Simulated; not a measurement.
# Ni3Eu, PBE: a self-consistent calculation at fixed positions

Program: an electronic-structure code (development build), plane waves with its own PAW datasets. The cell is a known structure type with other elements put in, then strained and with its atoms displaced. It was generated, and needn't be a real material.

## Input

Lengths are in Å, energies in eV and positions fractional. Keys for the starting density, mixing and convergence are left out.

```yaml
crystal:
  lattice:
    - [3.844013, -0.051267, -0.073617]
    - [-0.051267, 3.840252, 0.086408]
    - [-0.073617, 0.086408, 3.896944]
  atoms:
    - { symbol: Ni, position: [0.979657, 0.512633, 0.510044] }
    - { symbol: Ni, position: [0.476266, 0.026438, 0.522477] }
    - { symbol: Ni, position: [0.525672, 0.49982, 0.010278] }
    - { symbol: Eu, position: [0.049275, 0.006933, 0.983388] }
kpoints:
  mp_grid: { grid: [5, 5, 5], shift: [0.5, 0.5, 0.0] }
magnetization:
  spin_polarized: false
scf:
  occupations: { method: fermi_dirac }
  lower_state_search: "off"
hamiltonian:
  pseudopotentials: { kind: paw }
  xc: pbe
basis:
  ecutwfc: 420
```

## Result

- Free energy: -26279.4462 eV per cell, -6569.8615 eV per atom (its zero depends on the PAW datasets)
- Energy extrapolated to zero smearing: -26279.0257 eV per cell
- Valence electrons: 71
- k-points at the start of the run: 63
- Spin: not polarised

Electrons near each atom are the smooth valence density's integral over a sphere (radii in Å: Ni 1.38, Eu 1.40). The spheres may overlap, only waves up to 11 Å⁻¹ are summed, and the values aren't ionic charges.

| Atom | Electrons |
|---|---|
| Ni 1 | 17.67 |
| Ni 2 | 17.72 |
| Ni 3 | 17.67 |
| Eu 4 | 15.22 |

Long-wave Fourier components of the smooth valence density, as its integral over the cell times exp(-iG·r), in electrons:

| h k l | d, Å | Re | Im |
|---|---|---|---|
| 0 0 1 | 3.892 | -3.27 | 3.35 |
| 1 0 0 | 3.841 | -3.70 | -1.48 |
| 0 1 0 | 3.837 | -3.56 | -1.83 |
| 0 1 1 | 2.794 | -3.67 | 3.49 |
| 1 0 -1 | 2.786 | -5.18 | -1.05 |
| 1 -1 0 | 2.750 | -3.75 | -11.2 |
| 1 0 1 | 2.684 | -4.07 | 0.41 |
| 1 1 0 | 2.680 | -4.92 | -5.44 |
| 0 1 -1 | 2.674 | -4.31 | -2.01 |
| 1 -1 -1 | 2.310 | 40.0 | 4.53 |
| 1 1 1 | 2.212 | 40.1 | -6.13 |
| 1 1 -1 | 2.203 | 39.6 | -1.36 |
| 1 -1 1 | 2.187 | 39.6 | -0.05 |
| 0 0 2 | 1.946 | 35.5 | -4.32 |

This state isn't known to be the ground state.
